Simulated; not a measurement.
# SbSe4Na3, PBE: a self-consistent calculation at fixed positions

Program: an electronic-structure code (development build), plane waves with its own PAW datasets. The cell matches entry 7222865 of the Crystallography Open Database, at 0.993 times its volume per atom.

## Input

Lengths are in Å, energies in eV and positions fractional. Keys for the starting density, mixing and convergence are left out.

```yaml
crystal:
  lattice:
    - [-3.741695, 3.741695, 3.741695]
    - [3.741695, -3.741695, 3.741695]
    - [3.741695, 3.741695, -3.741695]
  atoms:
    - { symbol: Sb, position: [0.0, 0.0, 0.0] }
    - { symbol: Se, position: [0.3804, 0.3804, 0.3804] }
    - { symbol: Se, position: [0.6196, 0.0, 0.0] }
    - { symbol: Se, position: [0.0, 0.0, 0.6196] }
    - { symbol: Se, position: [0.0, 0.6196, 0.0] }
    - { symbol: Na, position: [0.0, 0.5, 0.5] }
    - { symbol: Na, position: [0.5, 0.0, 0.5] }
    - { symbol: Na, position: [0.5, 0.5, 0.0] }
kpoints:
  mp_grid: { grid: [4, 4, 4], shift: [0.5, 0.5, 0.5] }
magnetization:
  spin_polarized: false
scf:
  occupations: { method: fermi_dirac, width: 0.0437 }
  lower_state_search: "off"
hamiltonian:
  pseudopotentials: { kind: paw }
  xc: pbe
basis:
  ecutwfc: 420
```

## Result

- Free energy: -32825.8028 eV per cell, -4103.2253 eV per atom (its zero depends on the PAW datasets)
- Energy extrapolated to zero smearing: -32825.8028 eV per cell
- Valence electrons: 106
- k-points at the start of the run: 6
- Spin: not polarised

Electrons near each atom are the smooth valence density's integral over a sphere (radii in Å: Sb 1.40, Se 1.40, Na 1.40). The spheres may overlap, only waves up to 11 Å⁻¹ are summed, and the values aren't ionic charges.

| Atom | Electrons |
|---|---|
| Sb 1 | 13.26 |
| Se 2 | 15.02 |
| Se 3 | 15.02 |
| Se 4 | 15.02 |
| Se 5 | 15.02 |
| Na 6 | 8.21 |
| Na 7 | 8.21 |
| Na 8 | 8.21 |

Long-wave Fourier components of the smooth valence density, as its integral over the cell times exp(-iG·r), in electrons:

| h k l | d, Å | Re | Im |
|---|---|---|---|
| 1 0 -1 | 5.292 | 11.8 | 0.00 |
| 1 -1 0 | 5.292 | 11.8 | 0.00 |
| 0 0 1 | 5.292 | 11.8 | 0.00 |
| 0 1 0 | 5.292 | 11.8 | 0.00 |
| 0 1 -1 | 5.292 | 11.8 | 0.00 |
| 1 0 0 | 5.292 | 11.8 | 0.00 |
| 1 -1 -1 | 3.742 | -4.30 | 0.00 |
| 1 1 -1 | 3.742 | -4.30 | 0.00 |
| 1 -1 1 | 3.742 | -4.30 | 0.00 |
| 1 0 -2 | 3.055 | -2.15 | 26.2 |
| 1 -2 0 | 3.055 | -2.15 | 26.2 |
| 2 -1 0 | 3.055 | -2.15 | -26.2 |
| 2 -1 -1 | 3.055 | -2.15 | -26.2 |
| 0 1 1 | 3.055 | -2.15 | 26.2 |

This state isn't known to be the ground state.
